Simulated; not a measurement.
# Fe2Na4H2, r2SCAN: a self-consistent calculation at fixed positions

Program: an electronic-structure code (development build), plane waves with its own PAW datasets. The cell is a known structure type with other elements put in, then strained and with its atoms displaced. It was generated, and needn't be a real material.

## Input

Lengths are in Å, energies in eV and positions fractional. Keys for the starting density, mixing and convergence are left out.

```yaml
crystal:
  lattice:
    - [1.834401, 3.119717, -0.028678]
    - [-1.793194, 3.095926, -0.036593]
    - [0.024411, -0.11622, 11.19954]
  atoms:
    - { symbol: Fe, position: [0.00579, 0.991767, 0.999548] }
    - { symbol: Fe, position: [0.987329, 0.007874, 0.506408] }
    - { symbol: Na, position: [0.363084, 0.350687, 0.106774] }
    - { symbol: Na, position: [0.687471, 0.625855, 0.59641] }
    - { symbol: Na, position: [0.354421, 0.335317, 0.397686] }
    - { symbol: Na, position: [0.657462, 0.681823, 0.879327] }
    - { symbol: H, position: [0.314707, 0.342637, 0.245408] }
    - { symbol: H, position: [0.648335, 0.653627, 0.74216] }
kpoints:
  mp_grid: { grid: [6, 6, 2], shift: [0.0, 0.5, 0.5] }
magnetization:
  spin_polarized: false
scf:
  occupations: { method: gaussian, width: 0.0101 }
  lower_state_search: "off"
hamiltonian:
  pseudopotentials: { kind: paw }
  xc: r2scan
basis:
  ecutwfc: 500
```

## Result

- Free energy: -14939.8035 eV per cell, -1867.4754 eV per atom (its zero depends on the PAW datasets)
- Energy extrapolated to zero smearing: -14939.8031 eV per cell
- Valence electrons: 70
- k-points at the start of the run: 36
- Spin: not polarised

Electrons near each atom are the smooth valence density's integral over a sphere (radii in Å: Fe 1.40, Na 1.40, H 0.66). The spheres may overlap, only waves up to 11 Å⁻¹ are summed, and the values aren't ionic charges.

| Atom | Electrons |
|---|---|
| Fe 1 | 15.34 |
| Fe 2 | 15.43 |
| Na 3 | 8.89 |
| Na 4 | 9.02 |
| Na 5 | 8.84 |
| Na 6 | 8.85 |
| H 7 | 0.68 |
| H 8 | 0.69 |

Long-wave Fourier components of the smooth valence density, as its integral over the cell times exp(-iG·r), in electrons:

| h k l | d, Å | Re | Im |
|---|---|---|---|
| 0 0 1 | 11.198 | -0.99 | 0.98 |
| 0 0 2 | 5.599 | 34.1 | -0.83 |
| 0 0 3 | 3.732 | -3.40 | 0.91 |
| 1 0 0 | 3.151 | 7.70 | 1.80 |
| 0 1 0 | 3.115 | 7.36 | -0.30 |
| 1 1 0 | 3.107 | 12.3 | 1.35 |
| 1 0 -1 | 3.038 | 14.5 | -3.59 |
| 1 0 1 | 3.028 | -15.7 | -0.63 |
| 0 1 -1 | 3.012 | 16.5 | 1.61 |
| 1 1 -1 | 3.010 | -16.1 | 1.74 |
| 0 1 1 | 2.990 | -13.4 | 2.39 |
| 1 1 1 | 2.978 | 16.9 | 0.16 |
| 0 0 4 | 2.799 | 1.52 | -4.25 |
| 1 0 -2 | 2.754 | 18.9 | 2.04 |

This state isn't known to be the ground state.
